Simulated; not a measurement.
# As4Hf2, r2SCAN: a self-consistent calculation at fixed positions

Program: an electronic-structure code (development build), plane waves with its own PAW datasets. The cell is a known structure type with other elements put in, then strained and with its atoms displaced. It was generated, and needn't be a real material.

## Input

Lengths are in Å, energies in eV and positions fractional. Keys for the starting density, mixing and convergence are left out.

```yaml
crystal:
  lattice:
    - [3.931428, 0.0595, -0.035019]
    - [0.0595, 3.826856, 0.014054]
    - [-0.071723, 0.028785, 7.923922]
  atoms:
    - { symbol: As, position: [0.933794, 0.51414, 0.33055] }
    - { symbol: As, position: [0.469689, 0.981002, 0.691939] }
    - { symbol: As, position: [0.969388, 0.107245, 0.98595] }
    - { symbol: As, position: [0.443317, 0.502359, 0.99324] }
    - { symbol: Hf, position: [0.019317, 0.522998, 0.727538] }
    - { symbol: Hf, position: [0.479965, 0.940937, 0.253761] }
kpoints:
  mp_grid: { grid: [5, 5, 3], shift: [0.5, 0.0, 0.0] }
magnetization:
  spin_polarized: false
scf:
  occupations: { method: methfessel_paxton, width: 0.0154 }
  lower_state_search: "off"
hamiltonian:
  pseudopotentials: { kind: paw }
  xc: r2scan
basis:
  ecutwfc: 500
```

## Result

- Free energy: -50926.7902 eV per cell, -8487.7984 eV per atom (its zero depends on the PAW datasets)
- Energy extrapolated to zero smearing: -50926.7902 eV per cell
- Valence electrons: 112
- k-points at the start of the run: 38
- Spin: not polarised

Electrons near each atom are the smooth valence density's integral over a sphere (radii in Å: As 1.40, Hf 1.40). The spheres may overlap, only waves up to 11 Å⁻¹ are summed, and the values aren't ionic charges.

| Atom | Electrons |
|---|---|
| As 1 | 14.29 |
| As 2 | 14.31 |
| As 3 | 14.33 |
| As 4 | 14.38 |
| Hf 5 | 24.03 |
| Hf 6 | 23.94 |

Long-wave Fourier components of the smooth valence density, as the integral over the cell of the density times exp(-iG·r), in electrons:

| h k l | d, Å | Re | Im |
|---|---|---|---|
| 0 0 1 | 7.923 | 12.1 | 2.43 |
| 0 0 2 | 3.961 | -31.4 | 0.50 |
| 1 0 0 | 3.929 | -0.24 | -4.28 |
| 0 1 0 | 3.825 | -3.75 | 5.54 |
| 1 0 -1 | 3.546 | -8.71 | -21.9 |
| 1 0 1 | 3.495 | 3.05 | 16.2 |
| 0 1 1 | 3.455 | 5.66 | -24.0 |
| 0 1 -1 | 3.434 | -3.20 | 7.79 |
| 1 0 -2 | 2.815 | 8.38 | -7.76 |
| 1 1 0 | 2.784 | -31.0 | -10.7 |
| 1 0 2 | 2.765 | -1.76 | 11.2 |
| 0 1 2 | 2.763 | -2.28 | -24.1 |
| 0 1 -2 | 2.741 | -5.33 | -6.40 |
| 1 -1 0 | 2.700 | -34.3 | 8.97 |

This state isn't known to be the ground state.
